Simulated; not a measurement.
# Zr8O16, r2SCAN +U: a self-consistent calculation at fixed positions

Program: an electronic-structure code (development build), plane waves with its own PAW datasets. The cell is a crystal's, with a point defect. It was generated, and needn't be a real material.

## Input

Lengths are in Å, energies in eV and positions fractional. Keys for the starting density, mixing and convergence are left out.

```yaml
crystal:
  lattice:
    - [0.0, 5.06335541, 5.06335541]
    - [5.06335541, 0.0, 5.06335541]
    - [5.06335541, 5.06335541, 0.0]
  atoms:
    - { symbol: Zr, position: [0.004951321, 0.004951321, 0.004951321] }
    - { symbol: Zr, position: [0.004951321, 0.004951321, 0.485146038] }
    - { symbol: Zr, position: [0.004951321, 0.485146038, 0.004951321] }
    - { symbol: Zr, position: [0.0, 0.5, 0.5] }
    - { symbol: Zr, position: [0.485146038, 0.004951321, 0.004951321] }
    - { symbol: Zr, position: [0.5, 0.0, 0.5] }
    - { symbol: Zr, position: [0.5, 0.5, 0.0] }
    - { symbol: Zr, position: [0.5, 0.5, 0.5] }
    - { symbol: O, position: [0.125, 0.125, 0.125] }
    - { symbol: O, position: [0.125, 0.125, 0.625] }
    - { symbol: O, position: [0.125, 0.625, 0.125] }
    - { symbol: O, position: [0.125, 0.625, 0.625] }
    - { symbol: O, position: [0.625, 0.125, 0.125] }
    - { symbol: O, position: [0.625, 0.125, 0.625] }
    - { symbol: O, position: [0.625, 0.625, 0.125] }
    - { symbol: O, position: [0.625, 0.625, 0.625] }
    - { symbol: O, position: [0.375, 0.375, 0.375] }
    - { symbol: O, position: [0.375, 0.375, 0.875] }
    - { symbol: O, position: [0.375, 0.875, 0.375] }
    - { symbol: O, position: [0.375, 0.875, 0.875] }
    - { symbol: O, position: [0.875, 0.375, 0.375] }
    - { symbol: O, position: [0.875, 0.375, 0.875] }
    - { symbol: O, position: [0.875, 0.875, 0.375] }
    - { symbol: O, position: [0.875, 0.875, 0.875], spin: 1.0 }
kpoints:
  mp_grid: { grid: [3, 3, 3], shift: [0.0, 0.0, 0.0] }
magnetization:
  spin_polarized: true
scf:
  occupations: { method: gaussian, width: 0.0128 }
hamiltonian:
  pseudopotentials: { kind: paw }
  xc: r2scan
  hubbard:
    projectors: all-electron-ortho-atomic
    sites: [{ species: O, l: p, u_eff: 8.26 }]
basis:
  ecutwfc: 500
total_charge: 1
```

## Result

- Free energy: -42665.3682 eV per cell, -1777.7237 eV per atom (its zero depends on the PAW datasets)
- Energy extrapolated to zero smearing: -42665.3682 eV per cell
- Valence electrons: 191
- k-points at the start of the run: 14 (the crystal's symmetry wasn't imposed)
- Spin: collinear
- Total spin moment of the cell: about 1.0 μB

Electrons near each atom are the smooth valence density's integral over a sphere (radii in Å: Zr 1.40, O 0.95). The spheres may overlap, only waves up to 11 Å⁻¹ are summed, and the values aren't ionic charges. The spin moments are the program's own, from other spheres that don't overlap.

| Atom | Electrons | Spin moment, μB |
|---|---|---|
| Zr 1 | 9.96 | 0.00 |
| Zr 2 | 9.96 | 0.00 |
| Zr 3 | 9.96 | 0.00 |
| Zr 4 | 9.92 | 0.00 |
| Zr 5 | 9.96 | 0.00 |
| Zr 6 | 9.92 | 0.00 |
| Zr 7 | 9.92 | 0.00 |
| Zr 8 | 9.92 | 0.00 |
| O 9 | 6.03 | 0.01 |
| O 10 | 5.94 | 0.00 |
| O 11 | 5.94 | 0.00 |
| O 12 | 5.93 | 0.06 |
| O 13 | 5.93 | 0.06 |
| O 14 | 5.94 | 0.00 |
| O 15 | 5.94 | 0.00 |
| O 16 | 5.95 | 0.00 |
| O 17 | 5.95 | 0.01 |
| O 18 | 5.97 | 0.00 |
| O 19 | 5.97 | 0.00 |
| O 20 | 5.96 | 0.00 |
| O 21 | 5.96 | 0.00 |
| O 22 | 5.97 | 0.00 |
| O 23 | 5.97 | 0.00 |
| O 24 | 5.63 | 0.83 |

Long-wave Fourier components of the smooth valence density, as its integral over the cell times exp(-iG·r), in electrons:

| h k l | d, Å | Re | Im |
|---|---|---|---|
| 0 0 1 | 5.847 | -0.19 | -1.84 |
| 0 1 0 | 5.847 | -0.19 | -1.84 |
| 1 0 0 | 5.847 | -0.19 | -1.84 |
| 1 1 1 | 5.847 | 0.19 | -1.84 |
| 0 1 1 | 5.063 | 0.00 | -2.25 |
| 1 0 1 | 5.063 | 0.00 | -2.37 |
| 1 1 0 | 5.063 | 0.00 | -2.37 |
| 0 1 -1 | 3.580 | -0.30 | 0.00 |
| 1 0 -1 | 3.580 | -0.16 | 0.00 |
| 1 1 2 | 3.580 | 0.16 | 0.00 |
| 1 2 1 | 3.580 | 0.16 | 0.00 |
| 1 -1 0 | 3.580 | -0.16 | 0.00 |
| 2 1 1 | 3.580 | 0.30 | 0.00 |
| 0 1 2 | 3.053 | 0.04 | -0.48 |

This state isn't known to be the ground state.
